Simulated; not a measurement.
# NbCrCl6, PBE: a self-consistent calculation at fixed positions

Program: an electronic-structure code (development build), plane waves with its own PAW datasets. The cell is a known structure type with other elements put in, then strained and with its atoms displaced. It was generated, and needn't be a real material.

## Input

Lengths are in Å, energies in eV and positions fractional. Keys for the starting density, mixing and convergence are left out.

```yaml
crystal:
  lattice:
    - [-0.056215, 6.968708, 0.128367]
    - [6.938887, -0.056215, 0.078077]
    - [3.381773, 3.358318, -5.244972]
  atoms:
    - { symbol: Nb, position: [0.975401, 0.002253, 0.024866] }
    - { symbol: Cr, position: [0.490597, 0.498461, 0.005274] }
    - { symbol: Cl, position: [0.227978, 0.243372, 0.04095] }
    - { symbol: Cl, position: [0.238199, 0.717284, 0.030709] }
    - { symbol: Cl, position: [0.779452, 0.778032, 0.984669] }
    - { symbol: Cl, position: [0.759797, 0.239054, 0.027833] }
    - { symbol: Cl, position: [0.209341, 0.236465, 0.573506] }
    - { symbol: Cl, position: [0.807023, 0.781389, 0.430164] }
kpoints:
  mp_grid: { grid: [3, 3, 4], shift: [0.5, 0.5, 0.5] }
magnetization:
  spin_polarized: false
scf:
  occupations: { method: fermi_dirac }
  lower_state_search: "off"
hamiltonian:
  pseudopotentials: { kind: paw }
  xc: pbe
basis:
  ecutwfc: 420
```

## Result

- Free energy: -14411.9147 eV per cell, -1801.4893 eV per atom (its zero depends on the PAW datasets)
- Energy extrapolated to zero smearing: -14411.6990 eV per cell
- Valence electrons: 69
- k-points at the start of the run: 18
- Spin: not polarised

Electrons near each atom are the smooth valence density's integral over a sphere (radii in Å: Nb 1.40, Cr 1.40, Cl 1.28). The spheres may overlap, only waves up to 11 Å⁻¹ are summed, and the values aren't ionic charges.

| Atom | Electrons |
|---|---|
| Nb 1 | 11.57 |
| Cr 2 | 12.84 |
| Cl 3 | 6.25 |
| Cl 4 | 6.22 |
| Cl 5 | 6.29 |
| Cl 6 | 6.30 |
| Cl 7 | 6.21 |
| Cl 8 | 6.32 |

Long-wave Fourier components of the smooth valence density, as its integral over the cell times exp(-iG·r), in electrons:

| h k l | d, Å | Re | Im |
|---|---|---|---|
| 1 0 0 | 5.936 | 4.44 | 0.46 |
| 0 1 0 | 5.880 | 0.43 | -0.60 |
| 0 1 1 | 5.759 | 0.22 | -1.45 |
| 1 0 1 | 5.739 | 0.44 | -0.58 |
| 0 0 1 | 5.344 | 33.7 | -4.79 |
| 1 -1 0 | 4.957 | 31.8 | 4.26 |
| 1 1 1 | 4.874 | 31.9 | 0.45 |
| 1 1 0 | 3.679 | 10.5 | 4.79 |
| 1 -1 -1 | 3.652 | 10.4 | 4.00 |
| 1 -1 1 | 3.616 | 10.2 | 2.77 |
| 1 1 2 | 3.528 | 10.3 | -0.01 |
| 2 0 1 | 3.482 | 9.44 | 3.75 |
| 0 2 1 | 3.468 | 9.34 | -1.57 |
| 1 0 -1 | 3.221 | -5.18 | 1.80 |

This state isn't known to be the ground state.
